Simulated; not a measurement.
# SmSi2Ru2, PBE +U: a self-consistent calculation at fixed positions

Program: an electronic-structure code (development build), plane waves with its own PAW datasets. The cell is strained, with displaced atoms. It was generated, and needn't be a real material.

## Input

Lengths are in Å, energies in eV and positions fractional. Keys for the starting density, mixing and convergence are left out.

```yaml
crystal:
  lattice:
    - [0.008813, 4.216459, 0.005963]
    - [4.203481, 0.008813, -0.002912]
    - [2.109519, 2.105731, -4.86549]
  atoms:
    - { symbol: Sm, position: [0.007755, 0.019421, 0.991833], spin: 5.0 }
    - { symbol: Si, position: [0.373204, 0.383613, 0.263499] }
    - { symbol: Si, position: [0.609763, 0.641276, 0.738704] }
    - { symbol: Ru, position: [0.7774, 0.246358, 0.493997], spin: 2.0 }
    - { symbol: Ru, position: [0.248252, 0.7394, 0.494558], spin: 2.0 }
kpoints:
  mp_grid: { grid: [5, 5, 4], shift: [0.0, 0.0, 0.0] }
magnetization:
  spin_polarized: true
scf:
  occupations: { method: fermi_dirac, width: 0.0449 }
  lower_state_search: full
hamiltonian:
  pseudopotentials: { kind: paw }
  xc: pbe
  hubbard:
    projectors: all-electron-ortho-atomic
    sites:
      - { species: Ru, l: d, u_eff: 0.88 }
      - { species: Sm, l: f, u_eff: 5.07 }
basis:
  ecutwfc: 420
```

## Result

- Free energy: -21274.6522 eV per cell, -4254.9304 eV per atom (its zero depends on the PAW datasets)
- Energy extrapolated to zero smearing: -21274.6351 eV per cell
- Valence electrons: 56
- k-points at the start of the run: 51
- Spin: collinear
- Total spin moment of the cell: about 5.6 μB

Electrons near each atom are the smooth valence density's integral over a sphere (radii in Å: Sm 1.40, Si 1.40, Ru 1.40). The spheres may overlap, only waves up to 11 Å⁻¹ are summed, and the values aren't ionic charges. The spin moments are the program's own, from other spheres that don't overlap.

| Atom | Electrons | Spin moment, μB |
|---|---|---|
| Sm 1 | 13.68 | 5.38 |
| Si 2 | 3.95 | 0.00 |
| Si 3 | 3.83 | 0.00 |
| Ru 4 | 15.44 | -0.02 |
| Ru 5 | 15.45 | -0.03 |

Long-wave Fourier components of the smooth valence density, as its integral over the cell times exp(-iG·r), in electrons:

| h k l | d, Å | Re | Im |
|---|---|---|---|
| 0 0 1 | 4.867 | -14.5 | -0.32 |
| 1 0 0 | 3.873 | 10.1 | -0.85 |
| 1 0 1 | 3.865 | 6.27 | 0.02 |
| 0 1 1 | 3.861 | 8.64 | -0.51 |
| 0 1 0 | 3.857 | 7.49 | -1.13 |
| 1 1 1 | 2.983 | -8.50 | -1.11 |
| 1 -1 0 | 2.971 | -8.39 | 3.38 |
| 1 0 -1 | 2.575 | 6.71 | -0.49 |
| 0 1 2 | 2.570 | 8.04 | -0.28 |
| 1 0 2 | 2.568 | 9.82 | 0.43 |
| 0 1 -1 | 2.567 | 8.57 | -1.34 |
| 1 1 0 | 2.545 | 23.3 | -1.79 |
| 1 1 2 | 2.542 | 23.1 | 0.10 |
| 1 -1 -1 | 2.539 | 23.1 | -2.48 |

This state isn't known to be the ground state. An open f shell has many self-consistent states, and a run often ends in a higher one.
